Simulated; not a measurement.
# B2Be4O6F2Si, a composed functional: a self-consistent calculation at fixed positions

Program: an electronic-structure code (development build), plane waves with its own PAW datasets. The cell is a crystal's, with a point defect. It was generated, and needn't be a real material.

## Input

Lengths are in Å, energies in eV and positions fractional. Keys for the starting density, mixing and convergence are left out.

```yaml
crystal:
  lattice:
    - [4.614185, -0.01105, 0.103351]
    - [-2.316662, 4.06714, -0.108499]
    - [-2.116761, 1.236535, 8.843042]
  atoms:
    - { symbol: B, position: [0.771642, 0.256096, 0.236066] }
    - { symbol: B, position: [0.272309, 0.75363, 0.752779] }
    - { symbol: Be, position: [0.419057, 0.546258, 0.304798] }
    - { symbol: Be, position: [0.065123, 0.938588, 0.181007] }
    - { symbol: Be, position: [0.518965, 0.466814, 0.669779] }
    - { symbol: Be, position: [0.900347, 0.062886, 0.811419] }
    - { symbol: O, position: [0.036813, 0.249038, 0.270272] }
    - { symbol: O, position: [0.754577, 0.587209, 0.249113] }
    - { symbol: O, position: [0.426224, 0.944642, 0.251313] }
    - { symbol: O, position: [0.972438, 0.758843, 0.744631] }
    - { symbol: O, position: [0.226386, 0.439814, 0.749351] }
    - { symbol: O, position: [0.53443, 0.061199, 0.74973] }
    - { symbol: F, position: [0.495354, 0.517942, 0.516315] }
    - { symbol: F, position: [0.98482, 0.988595, 0.970636] }
    - { symbol: Si, position: [0.01381, 0.012313, 0.513663] }
kpoints:
  mp_grid: { grid: [5, 5, 2], shift: [0.0, 0.0, 0.5] }
magnetization:
  spin_polarized: false
scf:
  occupations: { method: methfessel_paxton, width: 0.1593 }
  lower_state_search: "off"
hamiltonian:
  pseudopotentials: { kind: paw }
  xc:
    exchange: { pbe: { weight: 1.0, kappa: 0.565, mu: 0.2113 } }
    correlation: pbe
total_charge: -1
basis:
  ecutwfc: 420
```

## Result

- Free energy: -6316.8877 eV per cell, -421.1258 eV per atom (its zero depends on the PAW datasets)
- Energy extrapolated to zero smearing: -6316.8865 eV per cell
- Valence electrons: 69
- k-points at the start of the run: 25
- Spin: not polarised

Electrons near each atom are the smooth valence density's integral over a sphere (radii in Å: B 1.15, Be 1.31, O 0.95, F 0.96, Si 1.40). The spheres may overlap, only waves up to 11 Å⁻¹ are summed, and the values aren't ionic charges.

| Atom | Electrons |
|---|---|
| B 1 | 4.90 |
| B 2 | 5.48 |
| Be 3 | 3.35 |
| Be 4 | 3.13 |
| Be 5 | 4.93 |
| Be 6 | 4.53 |
| O 7 | 6.11 |
| O 8 | 5.81 |
| O 9 | 5.81 |
| O 10 | 5.91 |
| O 11 | 5.97 |
| O 12 | 5.95 |
| F 13 | 6.85 |
| F 14 | 6.80 |
| Si 15 | 3.21 |

Long-wave Fourier components of the smooth valence density, as its integral over the cell times exp(-iG·r), in electrons:

| h k l | d, Å | Re | Im |
|---|---|---|---|
| 0 0 1 | 8.905 | -4.38 | 2.27 |
| 0 0 2 | 4.452 | -23.5 | 1.00 |
| 0 1 0 | 4.031 | 2.81 | 1.63 |
| 1 0 0 | 3.973 | 3.14 | -1.23 |
| 1 -1 -1 | 3.942 | -2.21 | -1.85 |
| 1 -1 0 | 3.902 | 8.56 | 0.71 |
| 0 1 1 | 3.855 | 6.77 | 0.86 |
| 1 0 -1 | 3.809 | 3.61 | 0.93 |
| 0 1 -1 | 3.513 | 14.7 | -0.36 |
| 1 0 1 | 3.471 | 16.5 | 1.75 |
| 1 -1 -2 | 3.365 | 19.9 | 0.51 |
| 1 -1 1 | 3.294 | -1.39 | -0.60 |
| 0 1 2 | 3.191 | 1.64 | 3.38 |
| 1 0 -2 | 3.166 | -0.27 | -2.22 |

This state isn't known to be the ground state.
